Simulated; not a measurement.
# Cu2Te2, r2SCAN +U: a self-consistent calculation at fixed positions

Program: an electronic-structure code (development build), plane waves with its own PAW datasets. The cell is a known structure type with other elements put in, at an estimated volume. It was generated, and needn't be a real material.

## Input

Lengths are in Å, energies in eV and positions fractional. Keys for the starting density, mixing and convergence are left out.

```yaml
crystal:
  lattice:
    - [5.61467802, 2.80733901, 2.80733901]
    - [2.80733901, 5.61467802, 2.80733901]
    - [2.80733901, 2.80733901, 5.61467802]
  atoms:
    - { symbol: Cu, position: [0.0, 0.0, 0.0], spin: 1.0 }
    - { symbol: Cu, position: [0.5, 0.5, 0.5], spin: 1.0 }
    - { symbol: Te, position: [0.25, 0.25, 0.25] }
    - { symbol: Te, position: [0.75, 0.75, 0.75] }
kpoints:
  mp_grid: { grid: [5, 5, 5], shift: [0.0, 0.0, 0.0] }
magnetization:
  spin_polarized: true
scf:
  occupations: { method: fermi_dirac }
hamiltonian:
  pseudopotentials: { kind: paw }
  xc: r2scan
  hubbard:
    projectors: all-electron-ortho-atomic
    sites: [{ species: Cu, l: d, u_eff: 5.03 }]
basis:
  ecutwfc: 500
```

## Result

- Free energy: -27251.0041 eV per cell, -6812.7510 eV per atom (its zero depends on the PAW datasets)
- Energy extrapolated to zero smearing: -27250.9764 eV per cell
- Valence electrons: 70
- k-points at the start of the run: 19
- Spin: collinear, with every site's spin moment under 0.01 μB

Electrons near each atom are the smooth valence density's integral over a sphere (radii in Å: Cu 1.40, Te 1.40). The spheres may overlap, only waves up to 11 Å⁻¹ are summed, and the values aren't ionic charges.

| Atom | Electrons |
|---|---|
| Cu 1 | 18.31 |
| Cu 2 | 18.31 |
| Te 3 | 14.05 |
| Te 4 | 14.05 |

Long-wave Fourier components of the smooth valence density, as the integral over the cell of the density times exp(-iG·r), in electrons:

| h k l | d, Å | Re | Im |
|---|---|---|---|
| 1 0 1 | 3.242 | 10.2 | 0.00 |
| 0 1 1 | 3.242 | 10.2 | 0.00 |
| 1 1 0 | 3.242 | 10.2 | 0.00 |
| 2 2 2 | 3.242 | 10.2 | 0.00 |
| 1 1 2 | 2.807 | 45.9 | 0.00 |
| 1 2 1 | 2.807 | 45.9 | 0.00 |
| 2 1 1 | 2.807 | 45.9 | 0.00 |
| 3 2 3 | 1.985 | 34.6 | 0.00 |
| 0 1 -1 | 1.985 | 34.6 | 0.00 |
| 1 0 -1 | 1.985 | 34.6 | 0.00 |
| 2 3 3 | 1.985 | 34.6 | 0.00 |
| 3 3 2 | 1.985 | 34.6 | 0.00 |
| 1 -1 0 | 1.985 | 34.6 | 0.00 |
| 0 0 2 | 1.693 | 10.4 | 0.00 |

This state isn't known to be the ground state.
